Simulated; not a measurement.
# H4Th2, PBE: a self-consistent calculation at fixed positions

Program: an electronic-structure code (development build), plane waves with its own PAW datasets. The cell is a known structure type with other elements put in, at an estimated volume. It was generated, and needn't be a real material.

## Input

Lengths are in Å, energies in eV and positions fractional. Keys for the starting density, mixing and convergence are left out.

```yaml
crystal:
  lattice:
    - [0.0, 3.661092, 3.661092]
    - [3.661092, 0.0, 3.661092]
    - [3.661092, 3.661092, 0.0]
  atoms:
    - { symbol: H, position: [0.625, 0.625, 0.625] }
    - { symbol: H, position: [0.125, 0.625, 0.625] }
    - { symbol: H, position: [0.625, 0.625, 0.125] }
    - { symbol: H, position: [0.625, 0.125, 0.625] }
    - { symbol: Th, position: [0.0, 0.0, 0.0] }
    - { symbol: Th, position: [0.25, 0.25, 0.25] }
kpoints:
  mp_grid: { grid: [4, 4, 4], shift: [0.0, 0.0, 0.0] }
magnetization:
  spin_polarized: false
scf:
  occupations: { method: gaussian, width: 0.0482 }
  lower_state_search: "off"
hamiltonian:
  pseudopotentials: { kind: paw }
  xc: pbe
basis:
  ecutwfc: 420
```

## Result

- Free energy: -26525.7325 eV per cell, -4420.9554 eV per atom (its zero depends on the PAW datasets)
- Energy extrapolated to zero smearing: -26525.7242 eV per cell
- Valence electrons: 28
- k-points at the start of the run: 8
- Spin: not polarised

Electrons near each atom are the smooth valence density's integral over a sphere (radii in Å: H 0.66, Th 1.40). The spheres may overlap, only waves up to 11 Å⁻¹ are summed, and the values aren't ionic charges.

| Atom | Electrons |
|---|---|
| H 1 | 0.52 |
| H 2 | 0.52 |
| H 3 | 0.52 |
| H 4 | 0.52 |
| Th 5 | 8.66 |
| Th 6 | 8.66 |

Long-wave Fourier components of the smooth valence density, as its integral over the cell times exp(-iG·r), in electrons:

| h k l | d, Å | Re | Im |
|---|---|---|---|
| 0 0 1 | 4.228 | 5.26 | -5.26 |
| 0 1 0 | 4.228 | 5.26 | -5.26 |
| 1 0 0 | 4.228 | 5.26 | -5.26 |
| 1 1 1 | 4.228 | 5.26 | 5.26 |
| 0 1 -1 | 2.589 | 5.44 | 0.00 |
| 1 0 -1 | 2.589 | 5.44 | 0.00 |
| 1 1 2 | 2.589 | 5.44 | 0.00 |
| 1 2 1 | 2.589 | 5.44 | 0.00 |
| 1 -1 0 | 2.589 | 5.44 | 0.00 |
| 2 1 1 | 2.589 | 5.44 | 0.00 |
| 0 1 2 | 2.208 | 2.22 | 2.22 |
| 0 2 1 | 2.208 | 2.22 | 2.22 |
| 1 0 2 | 2.208 | 2.22 | 2.22 |
| 1 1 -1 | 2.208 | 2.22 | -2.22 |

This state isn't known to be the ground state.
